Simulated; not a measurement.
# Zr2PdO3, r2SCAN with spin-orbit coupling: a self-consistent calculation at fixed positions

Program: an electronic-structure code (development build), plane waves with its own PAW datasets. The cell is a known structure type with other elements put in, then strained and with its atoms displaced. It was generated, and needn't be a real material.

## Input

Lengths are in Å, energies in eV and positions fractional. Keys for the starting density, mixing and convergence are left out.

```yaml
crystal:
  lattice:
    - [0.001104, 3.234103, -0.022049]
    - [3.609621, 0.001237, -0.022083]
    - [1.841074, 1.657613, -5.831646]
  atoms:
    - { symbol: Zr, position: [0.275148, 0.339086, 0.285519] }
    - { symbol: Zr, position: [0.640554, 0.665737, 0.694518] }
    - { symbol: Pd, position: [0.016826, 0.995637, 0.98926], spin: 1, spin_axis: [0.29057, 0.26162, -0.92039] }
    - { symbol: O, position: [0.999423, 0.508103, 0.987958] }
    - { symbol: O, position: [0.138891, 0.183619, 0.669904] }
    - { symbol: O, position: [0.837951, 0.856532, 0.31619] }
kpoints:
  mp_grid: { grid: [6, 5, 3], shift: [0.0, 0.5, 0.0] }
magnetization:
  noncollinear: true
  spin_orbit: true
scf:
  occupations: { method: fermi_dirac }
hamiltonian:
  pseudopotentials: { kind: paw_fr }
  xc: r2scan
basis:
  ecutwfc: 500
```

## Result

- Free energy: -17063.5909 eV per cell, -2843.9318 eV per atom (its zero depends on the PAW datasets)
- Energy extrapolated to zero smearing: -17063.5281 eV per cell
- Valence electrons: 60
- k-points at the start of the run: 90
- Spin: spinor wavefunctions, with every site's spin moment under 0.01 μB

Electrons near each atom are the smooth valence density's integral over a sphere (radii in Å: Zr 1.40, Pd 1.40, O 0.95). The spheres may overlap, only waves up to 11 Å⁻¹ are summed, and the values aren't ionic charges.

| Atom | Electrons |
|---|---|
| Zr 1 | 10.23 |
| Zr 2 | 10.15 |
| Pd 3 | 19.07 |
| O 4 | 6.07 |
| O 5 | 5.84 |
| O 6 | 5.84 |

Long-wave Fourier components of the smooth valence density, as its integral over the cell times exp(-iG·r), in electrons:

| h k l | d, Å | Re | Im |
|---|---|---|---|
| 0 0 1 | 5.809 | 11.0 | 0.93 |
| 0 1 1 | 3.459 | 3.88 | 0.24 |
| 0 1 0 | 3.435 | 5.89 | 0.04 |
| 1 0 1 | 3.127 | 11.8 | -2.69 |
| 1 0 0 | 3.104 | 16.8 | -2.20 |
| 0 0 2 | 2.904 | 0.84 | 0.53 |
| 0 1 2 | 2.657 | 7.43 | 2.65 |
| 0 1 -1 | 2.624 | 8.21 | 0.73 |
| 1 0 2 | 2.499 | 13.1 | 2.59 |
| 1 0 -1 | 2.466 | 14.5 | -0.36 |
| 1 1 1 | 2.409 | 21.0 | 2.26 |
| 1 -1 0 | 2.408 | 21.2 | 2.42 |
| 1 1 2 | 2.240 | 1.92 | 0.07 |
| 1 -1 1 | 2.226 | 0.40 | -2.33 |

This state isn't known to be the ground state.
